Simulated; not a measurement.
# NaLi5Sn4, PBE: a self-consistent calculation at fixed positions

Program: an electronic-structure code (development build), plane waves with its own PAW datasets. The cell is strained, with displaced atoms. It was generated, and needn't be a real material.

## Input

Lengths are in Å, energies in eV and positions fractional. Keys for the starting density, mixing and convergence are left out.

```yaml
crystal:
  lattice:
    - [4.828749, -0.008499, 0.057848]
    - [-2.421735, 4.215247, -0.003052]
    - [-2.286968, 1.474979, 10.994037]
  atoms:
    - { symbol: Na, position: [0.55527, 0.535814, 0.495362] }
    - { symbol: Li, position: [0.594554, 0.347626, 0.774898] }
    - { symbol: Li, position: [0.931278, 0.054649, 0.817764] }
    - { symbol: Sn, position: [0.813664, 0.170888, 0.310536] }
    - { symbol: Sn, position: [0.717264, 0.357835, 0.042239] }
    - { symbol: Li, position: [0.84232, 0.144902, 0.572369] }
    - { symbol: Sn, position: [0.173635, 0.770079, 0.664859] }
    - { symbol: Li, position: [0.060824, 0.914444, 0.175707] }
    - { symbol: Sn, position: [0.26462, 0.601875, 0.938961] }
    - { symbol: Li, position: [0.15395, 0.842673, 0.40239] }
kpoints:
  mp_grid: { grid: [4, 4, 2], shift: [0.0, 0.0, 0.5] }
magnetization:
  spin_polarized: false
scf:
  occupations: { method: fermi_dirac }
  lower_state_search: "off"
hamiltonian:
  pseudopotentials: { kind: paw }
  xc: pbe
basis:
  ecutwfc: 420
```

## Result

- Free energy: -26608.3583 eV per cell, -2660.8358 eV per atom (its zero depends on the PAW datasets)
- Energy extrapolated to zero smearing: -26608.2991 eV per cell
- Valence electrons: 80
- k-points at the start of the run: 16
- Spin: not polarised

Electrons near each atom are the smooth valence density's integral over a sphere (radii in Å: Na 1.40, Li 1.40, Sn 1.40). The spheres may overlap, only waves up to 11 Å⁻¹ are summed, and the values aren't ionic charges.

| Atom | Electrons |
|---|---|
| Na 1 | 8.33 |
| Li 2 | 2.63 |
| Li 3 | 2.57 |
| Sn 4 | 12.21 |
| Sn 5 | 12.28 |
| Li 6 | 2.65 |
| Sn 7 | 12.27 |
| Li 8 | 2.51 |
| Sn 9 | 12.27 |
| Li 10 | 2.69 |

Long-wave Fourier components of the smooth valence density, as its integral over the cell times exp(-iG·r), in electrons:

| h k l | d, Å | Re | Im |
|---|---|---|---|
| 0 0 1 | 11.011 | 2.76 | 2.77 |
| 0 0 2 | 5.506 | 9.14 | 1.45 |
| 0 1 0 | 4.170 | -10.5 | -0.30 |
| 1 0 0 | 4.162 | 3.34 | 4.03 |
| 1 -1 -1 | 4.154 | -13.7 | 2.15 |
| 0 1 1 | 4.092 | -25.8 | -11.2 |
| 1 -1 0 | 4.080 | -17.8 | -0.24 |
| 1 0 -1 | 4.028 | -18.7 | 0.00 |
| 1 0 1 | 3.772 | 17.2 | -2.24 |
| 0 1 -1 | 3.733 | 6.22 | 0.10 |
| 1 -1 -2 | 3.718 | 21.7 | -4.40 |
| 0 0 3 | 3.671 | 17.1 | 3.61 |
| 0 1 2 | 3.571 | -15.9 | 0.98 |
| 1 -1 1 | 3.565 | -4.94 | -0.66 |

This state isn't known to be the ground state.
